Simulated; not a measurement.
# Lu4Ru4Si8, r2SCAN: a self-consistent calculation at fixed positions

Program: an electronic-structure code (development build), plane waves with its own PAW datasets. The cell is a known structure type with other elements put in, at an estimated volume. It was generated, and needn't be a real material.

## Input

Lengths are in Å, energies in eV and positions fractional. Keys for the starting density, mixing and convergence are left out.

```yaml
crystal:
  lattice:
    - [6.380624, 0.0, 0.0]
    - [0.0, 5.743551, 0.0]
    - [0.0, 0.0, 6.902366]
  atoms:
    - { symbol: Lu, position: [0.0105, 0.25, 0.1648] }
    - { symbol: Lu, position: [0.4895, 0.75, 0.6648] }
    - { symbol: Lu, position: [0.5105, 0.25, 0.3352] }
    - { symbol: Lu, position: [0.9895, 0.75, 0.8352] }
    - { symbol: Ru, position: [0.1816, 0.25, 0.6824] }
    - { symbol: Ru, position: [0.3184, 0.75, 0.1824] }
    - { symbol: Ru, position: [0.6816, 0.25, 0.8176] }
    - { symbol: Ru, position: [0.8184, 0.75, 0.3176] }
    - { symbol: Si, position: [0.358, 0.084, 0.964] }
    - { symbol: Si, position: [0.142, 0.916, 0.464] }
    - { symbol: Si, position: [0.858, 0.416, 0.536] }
    - { symbol: Si, position: [0.642, 0.584, 0.036] }
    - { symbol: Si, position: [0.642, 0.916, 0.036] }
    - { symbol: Si, position: [0.858, 0.084, 0.536] }
    - { symbol: Si, position: [0.142, 0.584, 0.464] }
    - { symbol: Si, position: [0.358, 0.416, 0.964] }
kpoints:
  mp_grid: { grid: [3, 3, 3], shift: [0.0, 0.0, 0.0] }
magnetization:
  spin_polarized: false
scf:
  occupations: { method: fermi_dirac }
  lower_state_search: "off"
hamiltonian:
  pseudopotentials: { kind: paw }
  xc: r2scan
basis:
  ecutwfc: 500
```

## Result

- Free energy: -87652.4744 eV per cell, -5478.2797 eV per atom (its zero depends on the PAW datasets)
- Energy extrapolated to zero smearing: -87652.3319 eV per cell
- Valence electrons: 196
- k-points at the start of the run: 8
- Spin: not polarised

Electrons near each atom are the smooth valence density's integral over a sphere (radii in Å: Lu 1.40, Ru 1.40, Si 1.40). The spheres may overlap, only waves up to 11 Å⁻¹ are summed, and the values aren't ionic charges.

| Atom | Electrons |
|---|---|
| Lu 1 | 22.95 |
| Lu 2 | 22.95 |
| Lu 3 | 22.95 |
| Lu 4 | 22.95 |
| Ru 5 | 15.45 |
| Ru 6 | 15.45 |
| Ru 7 | 15.45 |
| Ru 8 | 15.45 |
| Si 9 | 4.54 |
| Si 10 | 4.54 |
| Si 11 | 4.54 |
| Si 12 | 4.54 |
| Si 13 | 4.54 |
| Si 14 | 4.54 |
| Si 15 | 4.54 |
| Si 16 | 4.54 |

Long-wave Fourier components of the smooth valence density, as its integral over the cell times exp(-iG·r), in electrons:

| h k l | d, Å | Re | Im |
|---|---|---|---|
| 1 0 1 | 4.685 | 21.9 | 0.00 |
| 1 0 -1 | 4.685 | 21.9 | 0.00 |
| 0 1 1 | 4.415 | -22.6 | 0.00 |
| 0 1 -1 | 4.415 | 22.6 | 0.00 |
| 1 1 1 | 3.631 | 8.99 | 0.00 |
| 1 1 -1 | 3.631 | 8.99 | 0.00 |
| 1 -1 1 | 3.631 | -8.99 | 0.00 |
| 1 -1 -1 | 3.631 | -8.99 | 0.00 |
| 0 0 2 | 3.451 | -52.9 | 0.00 |
| 2 0 0 | 3.190 | 41.5 | 0.00 |
| 1 0 2 | 3.036 | -27.9 | 0.00 |
| 1 0 -2 | 3.036 | 27.9 | 0.00 |
| 2 0 1 | 2.896 | 16.6 | 0.00 |
| 2 0 -1 | 2.896 | -16.6 | 0.00 |

This state isn't known to be the ground state.
